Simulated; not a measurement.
# Te6Zr2, a composed functional: a self-consistent calculation at fixed positions

Program: an electronic-structure code (development build), plane waves with its own PAW datasets. The cell matches entry 1559502 of the Crystallography Open Database, at 1.009 times its volume per atom.

## Input

Lengths are in Å, energies in eV and positions fractional. Keys for the starting density, mixing and convergence are left out.

```yaml
crystal:
  lattice:
    - [5.91309, 0.0, 0.0]
    - [0.0, 3.938582, 0.0]
    - [-1.398305, 0.0, 10.03843]
  atoms:
    - { symbol: Te, position: [0.76355, 0.25, 0.55515] }
    - { symbol: Te, position: [0.23645, 0.75, 0.44485] }
    - { symbol: Te, position: [0.43267, 0.25, 0.16749] }
    - { symbol: Te, position: [0.56733, 0.75, 0.83251] }
    - { symbol: Te, position: [0.90477, 0.25, 0.16096] }
    - { symbol: Te, position: [0.09523, 0.75, 0.83904] }
    - { symbol: Zr, position: [0.28825, 0.25, 0.66571] }
    - { symbol: Zr, position: [0.71175, 0.75, 0.33429] }
kpoints:
  mp_grid: { grid: [3, 5, 2], shift: [0.0, 0.5, 0.0] }
magnetization:
  spin_polarized: false
scf:
  occupations: { method: fermi_dirac }
  lower_state_search: "off"
hamiltonian:
  pseudopotentials: { kind: paw }
  xc:
    exchange: { pbe: { weight: 1.0, kappa: 0.956, mu: 0.1722 } }
    correlation: { pbe: { weight: 1.0, beta: 0.032 } }
basis:
  ecutwfc: 420
```

## Result

- Free energy: -50090.2504 eV per cell, -6261.2813 eV per atom (its zero depends on the PAW datasets)
- Energy extrapolated to zero smearing: -50090.2396 eV per cell
- Valence electrons: 120
- k-points at the start of the run: 12
- Spin: not polarised

Electrons near each atom are the smooth valence density's integral over a sphere (radii in Å: Te 1.40, Zr 1.40). The spheres may overlap, only waves up to 11 Å⁻¹ are summed, and the values aren't ionic charges.

| Atom | Electrons |
|---|---|
| Te 1 | 14.17 |
| Te 2 | 14.17 |
| Te 3 | 14.15 |
| Te 4 | 14.15 |
| Te 5 | 14.13 |
| Te 6 | 14.13 |
| Zr 7 | 9.96 |
| Zr 8 | 9.96 |

Long-wave Fourier components of the smooth valence density, as its integral over the cell times exp(-iG·r), in electrons:

| h k l | d, Å | Re | Im |
|---|---|---|---|
| 0 0 1 | 10.038 | -8.68 | 0.00 |
| 1 0 0 | 5.856 | -4.61 | 0.00 |
| 1 0 -1 | 5.393 | -10.1 | 0.00 |
| 0 0 2 | 5.019 | -13.2 | 0.00 |
| 1 0 1 | 4.780 | 8.86 | 0.00 |
| 1 0 -2 | 4.101 | 0.57 | 0.00 |
| 0 1 1 | 3.667 | -17.5 | 0.00 |
| 0 1 -1 | 3.667 | 17.5 | 0.00 |
| 1 0 2 | 3.575 | 10.5 | 0.00 |
| 0 0 3 | 3.346 | -37.9 | 0.00 |
| 1 1 0 | 3.268 | 10.7 | 0.00 |
| 1 -1 0 | 3.268 | -10.7 | 0.00 |
| 1 1 -1 | 3.181 | -10.3 | 0.00 |
| 1 -1 -1 | 3.181 | 10.3 | 0.00 |

This state isn't known to be the ground state.
